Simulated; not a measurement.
# Y2Ge2Al2, RPBE: a self-consistent calculation at fixed positions

Program: an electronic-structure code (development build), plane waves with its own PAW datasets. The cell is a known structure type with other elements put in, at an estimated volume, with no exact symmetry. It was generated, and needn't be a real material.

## Input

Lengths are in Å, energies in eV and positions fractional. Keys for the starting density, mixing and convergence are left out.

```yaml
crystal:
  lattice:
    - [4.09428417, -0.06643306, -0.08278855]
    - [2.13275816, -5.37502103, -0.01443844]
    - [0.11782703, 0.02976884, -5.85239562]
  atoms:
    - { symbol: "Y", position: [0.272712, 0.397235, 0.779279] }
    - { symbol: "Y", position: [0.691177, 0.618883, 0.247962] }
    - { symbol: Ge, position: [0.574441, 0.81094, 0.747601] }
    - { symbol: Ge, position: [0.367139, 0.192912, 0.261256] }
    - { symbol: Al, position: [0.987357, 0.013855, 0.009447] }
    - { symbol: Al, position: [0.038047, 0.972037, 0.499613] }
kpoints:
  mp_grid: { grid: [5, 4, 3], shift: [0.5, 0.0, 0.0] }
magnetization:
  spin_polarized: false
scf:
  occupations: { method: fermi_dirac }
  lower_state_search: "off"
hamiltonian:
  pseudopotentials: { kind: paw }
  xc: rpbe
basis:
  ecutwfc: 420
```

## Result

- Free energy: -17396.6804 eV per cell, -2899.4467 eV per atom (its zero depends on the PAW datasets)
- Energy extrapolated to zero smearing: -17396.6437 eV per cell
- Valence electrons: 56
- k-points at the start of the run: 31
- Spin: not polarised

Electrons near each atom are the smooth valence density's integral over a sphere (radii in Å: Y 1.40, Ge 1.40, Al 1.40). The spheres may overlap, only waves up to 11 Å⁻¹ are summed, and the values aren't ionic charges.

| Atom | Electrons |
|---|---|
| Y 1 | 8.86 |
| Y 2 | 8.89 |
| Ge 3 | 13.08 |
| Ge 4 | 13.08 |
| Al 5 | 2.07 |
| Al 6 | 2.10 |

Long-wave Fourier components of the smooth valence density, as its integral over the cell times exp(-iG·r), in electrons:

| h k l | d, Å | Re | Im |
|---|---|---|---|
| 0 0 1 | 5.849 | 0.64 | -0.25 |
| 0 1 0 | 5.340 | -0.34 | 0.71 |
| 0 1 -1 | 3.965 | 10.5 | -0.27 |
| 0 1 1 | 3.922 | -13.3 | -0.59 |
| 1 1 0 | 3.862 | -22.0 | -3.68 |
| 1 0 0 | 3.779 | -18.3 | -3.73 |
| 1 1 1 | 3.275 | 0.48 | 1.88 |
| 1 0 1 | 3.236 | -0.84 | -1.32 |
| 1 1 -1 | 3.173 | -0.14 | -0.44 |
| 1 0 -1 | 3.116 | 1.98 | 0.79 |
| 0 0 2 | 2.924 | -27.9 | 2.71 |
| 1 2 0 | 2.729 | 12.2 | 0.62 |
| 0 2 0 | 2.670 | -11.4 | 0.21 |
| 1 -1 0 | 2.643 | 12.3 | 2.08 |

This state isn't known to be the ground state.
